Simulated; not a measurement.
# TlHgN3O6, PBE: a self-consistent calculation at fixed positions

Program: an electronic-structure code (development build), plane waves with its own PAW datasets. The cell is strained, with displaced atoms. It was generated, and needn't be a real material.

## Input

Lengths are in Å, energies in eV and positions fractional. Keys for the starting density, mixing and convergence are left out.

```yaml
crystal:
  lattice:
    - [5.483661, 0.008528, 0.047296]
    - [0.008528, 5.109438, -0.156944]
    - [0.047296, -0.156944, 5.31579]
  atoms:
    - { symbol: Tl, position: [0.997394, 0.985808, 0.017003] }
    - { symbol: Hg, position: [0.510898, 0.462972, 0.489368] }
    - { symbol: "N", position: [0.022841, 0.486259, 0.497434] }
    - { symbol: "N", position: [0.505958, 0.998126, 0.49645] }
    - { symbol: "N", position: [0.491824, 0.552631, 0.017874] }
    - { symbol: O, position: [0.981428, 0.223454, 0.484355] }
    - { symbol: O, position: [0.968114, 0.750781, 0.525864] }
    - { symbol: O, position: [0.51157, 0.971106, 0.232641] }
    - { symbol: O, position: [0.534072, 0.042569, 0.747104] }
    - { symbol: O, position: [0.259066, 0.507937, 0.003457] }
    - { symbol: O, position: [0.752757, 0.532614, 0.012299] }
kpoints:
  mp_grid: { grid: [4, 4, 4], shift: [0.0, 0.5, 0.5] }
magnetization:
  spin_polarized: false
scf:
  occupations: { method: fermi_dirac }
  lower_state_search: "off"
hamiltonian:
  pseudopotentials: { kind: paw }
  xc: pbe
basis:
  ecutwfc: 420
```

## Result

- Free energy: -29790.9911 eV per cell, -2708.2719 eV per atom (its zero depends on the PAW datasets)
- Energy extrapolated to zero smearing: -29790.8241 eV per cell
- Valence electrons: 84
- k-points at the start of the run: 32
- Spin: not polarised

Electrons near each atom are the smooth valence density's integral over a sphere (radii in Å: Tl 1.40, Hg 1.40, N 1.02, O 0.95). The spheres may overlap, only waves up to 11 Å⁻¹ are summed, and the values aren't ionic charges.

| Atom | Electrons |
|---|---|
| Tl 1 | 11.12 |
| Hg 2 | 18.52 |
| N 3 | 5.23 |
| N 4 | 5.24 |
| N 5 | 5.29 |
| O 6 | 5.64 |
| O 7 | 5.60 |
| O 8 | 5.56 |
| O 9 | 5.65 |
| O 10 | 5.73 |
| O 11 | 5.54 |

Long-wave Fourier components of the smooth valence density, as its integral over the cell times exp(-iG·r), in electrons:

| h k l | d, Å | Re | Im |
|---|---|---|---|
| 1 0 0 | 5.483 | -11.2 | 3.90 |
| 0 0 1 | 5.308 | -10.4 | -3.02 |
| 0 1 0 | 5.103 | -9.36 | -0.86 |
| 1 0 1 | 3.848 | 8.95 | -1.13 |
| 0 1 -1 | 3.794 | 8.29 | 6.11 |
| 1 0 -1 | 3.780 | 9.79 | -2.90 |
| 1 1 0 | 3.743 | 9.74 | 4.40 |
| 1 -1 0 | 3.728 | 11.1 | -1.32 |
| 0 1 1 | 3.573 | 9.75 | 7.42 |
| 1 -1 1 | 3.134 | 5.47 | 1.74 |
| 1 1 -1 | 3.106 | 6.18 | -1.10 |
| 1 1 1 | 3.014 | -1.38 | -4.18 |
| 1 -1 -1 | 2.973 | 1.10 | 5.36 |
| 2 0 0 | 2.741 | 33.0 | -1.35 |

This state isn't known to be the ground state.
